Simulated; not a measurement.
# ScSi2, a composed functional: a self-consistent calculation at fixed positions

Program: an electronic-structure code (development build), plane waves with its own PAW datasets. The cell is disordered. It was generated, and needn't be a real material.

## Input

Lengths are in Å, energies in eV and positions fractional. Keys for the starting density, mixing and convergence are left out.

```yaml
crystal:
  lattice:
    - [3.649943, -0.676549, 0.223787]
    - [-0.022082, 3.884243, -0.035807]
    - [0.291243, -0.470516, 3.554714]
  atoms:
    - { symbol: Sc, position: [0.906534, 0.205395, 0.946191] }
    - { symbol: Si, position: [0.551873, 0.526878, 0.561798] }
    - { symbol: Si, position: [0.16741, 0.808257, 0.336865] }
kpoints:
  mp_grid: { grid: [5, 5, 5], shift: [0.5, 0.0, 0.5] }
magnetization:
  spin_polarized: false
scf:
  occupations: { method: fermi_dirac }
  lower_state_search: "off"
hamiltonian:
  pseudopotentials: { kind: paw }
  xc: { exchange: { pbe: 0.85, slater: 0.15 }, correlation: lda }
basis:
  ecutwfc: 420
```

## Result

- Free energy: -3434.9762 eV per cell, -1144.9921 eV per atom (its zero depends on the PAW datasets)
- Energy extrapolated to zero smearing: -3434.9460 eV per cell
- Valence electrons: 19
- k-points at the start of the run: 63
- Spin: not polarised

Electrons near each atom are the smooth valence density's integral over a sphere (radii in Å: Sc 1.40, Si 1.40). The spheres may overlap, only waves up to 11 Å⁻¹ are summed, and the values aren't ionic charges.

| Atom | Electrons |
|---|---|
| Sc 1 | 9.82 |
| Si 2 | 3.61 |
| Si 3 | 3.63 |

Long-wave Fourier components of the smooth valence density, as its integral over the cell times exp(-iG·r), in electrons:

| h k l | d, Å | Re | Im |
|---|---|---|---|
| 0 1 0 | 3.791 | 0.91 | -5.26 |
| 1 0 0 | 3.616 | 5.40 | 3.14 |
| 0 0 1 | 3.527 | 4.43 | 1.62 |
| 1 -1 0 | 2.870 | -1.46 | 4.84 |
| 0 1 -1 | 2.741 | -0.39 | -5.89 |
| 1 0 1 | 2.723 | 3.32 | 4.09 |
| 1 -1 1 | 2.478 | -3.82 | 5.02 |
| 0 1 1 | 2.447 | 3.73 | -4.88 |
| 1 1 0 | 2.420 | 4.97 | -3.52 |
| 1 0 -1 | 2.365 | 5.50 | 1.65 |
| 1 -1 -1 | 2.038 | 0.14 | 4.05 |
| 1 1 1 | 2.016 | 3.72 | -1.47 |
| 1 1 -1 | 1.976 | 2.04 | -3.46 |
| 0 2 0 | 1.895 | -3.23 | -2.08 |

This state isn't known to be the ground state.
